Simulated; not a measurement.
# SiFe2V, a composed functional: a self-consistent calculation at fixed positions

Program: an electronic-structure code (development build), plane waves with its own PAW datasets. The cell is strained, with displaced atoms. It was generated, and needn't be a real material.

## Input

Lengths are in Å, energies in eV and positions fractional. Keys for the starting density, mixing and convergence are left out.

```yaml
crystal:
  lattice:
    - [0.028506, 2.794419, 2.790754]
    - [2.846903, 0.015318, 2.803942]
    - [2.854979, 2.815683, 0.007242]
  atoms:
    - { symbol: Si, position: [0.474245, 0.493996, 0.5101] }
    - { symbol: Fe, position: [0.279653, 0.248813, 0.179252] }
    - { symbol: Fe, position: [0.78154, 0.729553, 0.709112] }
    - { symbol: V, position: [0.040473, 0.967859, 0.023816] }
kpoints:
  mp_grid: { grid: [6, 6, 6], shift: [0.5, 0.0, 0.5] }
magnetization:
  spin_polarized: false
scf:
  occupations: { method: fermi_dirac, width: 0.0176 }
  lower_state_search: "off"
hamiltonian:
  pseudopotentials: { kind: paw }
  xc: { exchange: { pbe: 0.41, b88: 0.59 }, correlation: lda }
basis:
  ecutwfc: 420
```

## Result

- Free energy: -12616.9058 eV per cell, -3154.2265 eV per atom (its zero depends on the PAW datasets)
- Energy extrapolated to zero smearing: -12616.9013 eV per cell
- Valence electrons: 49
- k-points at the start of the run: 108
- Spin: not polarised

Electrons near each atom are the smooth valence density's integral over a sphere (radii in Å: Si 1.40, Fe 1.40, V 1.40). The spheres may overlap, only waves up to 11 Å⁻¹ are summed, and the values aren't ionic charges.

| Atom | Electrons |
|---|---|
| Si 1 | 4.15 |
| Fe 2 | 16.50 |
| Fe 3 | 16.47 |
| V 4 | 12.92 |

Long-wave Fourier components of the smooth valence density, as the integral over the cell of the density times exp(-iG·r), in electrons:

| h k l | d, Å | Re | Im |
|---|---|---|---|
| 1 1 1 | 3.263 | 6.40 | -2.23 |
| 0 0 1 | 3.252 | 9.56 | -0.46 |
| 0 1 0 | 3.240 | 5.83 | 1.64 |
| 1 0 0 | 3.220 | 7.35 | -2.50 |
| 0 1 1 | 2.837 | -11.4 | -8.79 |
| 1 0 1 | 2.797 | -13.5 | -6.59 |
| 1 1 0 | 2.794 | -13.1 | 2.56 |
| 1 1 2 | 2.005 | 19.4 | 7.17 |
| 1 2 1 | 1.998 | 21.8 | 4.89 |
| 1 0 -1 | 1.983 | 19.8 | -9.17 |
| 0 1 -1 | 1.979 | 21.1 | -2.66 |
| 1 -1 0 | 1.979 | 21.1 | -6.73 |
| 2 1 1 | 1.974 | 21.6 | -1.88 |
| 1 2 2 | 1.715 | 5.55 | -0.03 |

This state isn't known to be the ground state. Spin polarisation was switched off, and a magnetic state may lie much lower.
